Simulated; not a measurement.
# BiFeCs2Cl6, PBE: a self-consistent calculation at fixed positions

Program: an electronic-structure code (development build), plane waves with its own PAW datasets. The cell is a known structure type with other elements put in, at an estimated volume. It was generated, and needn't be a real material.

## Input

Lengths are in Å, energies in eV and positions fractional. Keys for the starting density, mixing and convergence are left out.

```yaml
crystal:
  lattice:
    - [0.0, 5.318736, 5.318736]
    - [5.318736, 0.0, 5.318736]
    - [5.318736, 5.318736, 0.0]
  atoms:
    - { symbol: Bi, position: [0.0, 0.0, 0.0] }
    - { symbol: Fe, position: [0.5, 0.5, 0.5] }
    - { symbol: Cs, position: [0.75, 0.75, 0.75] }
    - { symbol: Cs, position: [0.25, 0.25, 0.25] }
    - { symbol: Cl, position: [0.7522, 0.7522, 0.2478] }
    - { symbol: Cl, position: [0.2478, 0.2478, 0.7522] }
    - { symbol: Cl, position: [0.2478, 0.7522, 0.7522] }
    - { symbol: Cl, position: [0.7522, 0.2478, 0.2478] }
    - { symbol: Cl, position: [0.7522, 0.2478, 0.7522] }
    - { symbol: Cl, position: [0.2478, 0.7522, 0.2478] }
kpoints:
  mp_grid: { grid: [3, 3, 3], shift: [0.0, 0.0, 0.0] }
magnetization:
  spin_polarized: false
scf:
  occupations: { method: fermi_dirac }
  lower_state_search: "off"
hamiltonian:
  pseudopotentials: { kind: paw }
  xc: pbe
basis:
  ecutwfc: 420
```

## Result

- Free energy: -34705.6405 eV per cell, -3470.5640 eV per atom (its zero depends on the PAW datasets)
- Energy extrapolated to zero smearing: -34705.4425 eV per cell
- Valence electrons: 91
- k-points at the start of the run: 4
- Spin: not polarised

Electrons near each atom are the smooth valence density's integral over a sphere (radii in Å: Bi 1.40, Fe 1.40, Cs 1.40, Cl 1.28). The spheres may overlap, only waves up to 11 Å⁻¹ are summed, and the values aren't ionic charges.

| Atom | Electrons |
|---|---|
| Bi 1 | 12.70 |
| Fe 2 | 14.98 |
| Cs 3 | 6.68 |
| Cs 4 | 6.68 |
| Cl 5 | 6.22 |
| Cl 6 | 6.22 |
| Cl 7 | 6.22 |
| Cl 8 | 6.22 |
| Cl 9 | 6.22 |
| Cl 10 | 6.22 |

Long-wave Fourier components of the smooth valence density, as its integral over the cell times exp(-iG·r), in electrons:

| h k l | d, Å | Re | Im |
|---|---|---|---|
| 0 0 1 | 6.141 | -1.68 | 0.00 |
| 0 1 0 | 6.141 | -1.68 | 0.00 |
| 1 0 0 | 6.141 | -1.68 | 0.00 |
| 1 1 1 | 6.141 | -1.68 | 0.00 |
| 0 1 1 | 5.319 | 25.0 | 0.00 |
| 1 0 1 | 5.319 | 25.0 | 0.00 |
| 1 1 0 | 5.319 | 25.0 | 0.00 |
| 0 1 -1 | 3.761 | 21.7 | 0.00 |
| 1 0 -1 | 3.761 | 21.7 | 0.00 |
| 1 1 2 | 3.761 | 21.7 | 0.00 |
| 1 2 1 | 3.761 | 21.7 | 0.00 |
| 1 -1 0 | 3.761 | 21.7 | 0.00 |
| 2 1 1 | 3.761 | 21.7 | 0.00 |
| 0 1 2 | 3.207 | -3.58 | 0.00 |

This state isn't known to be the ground state.
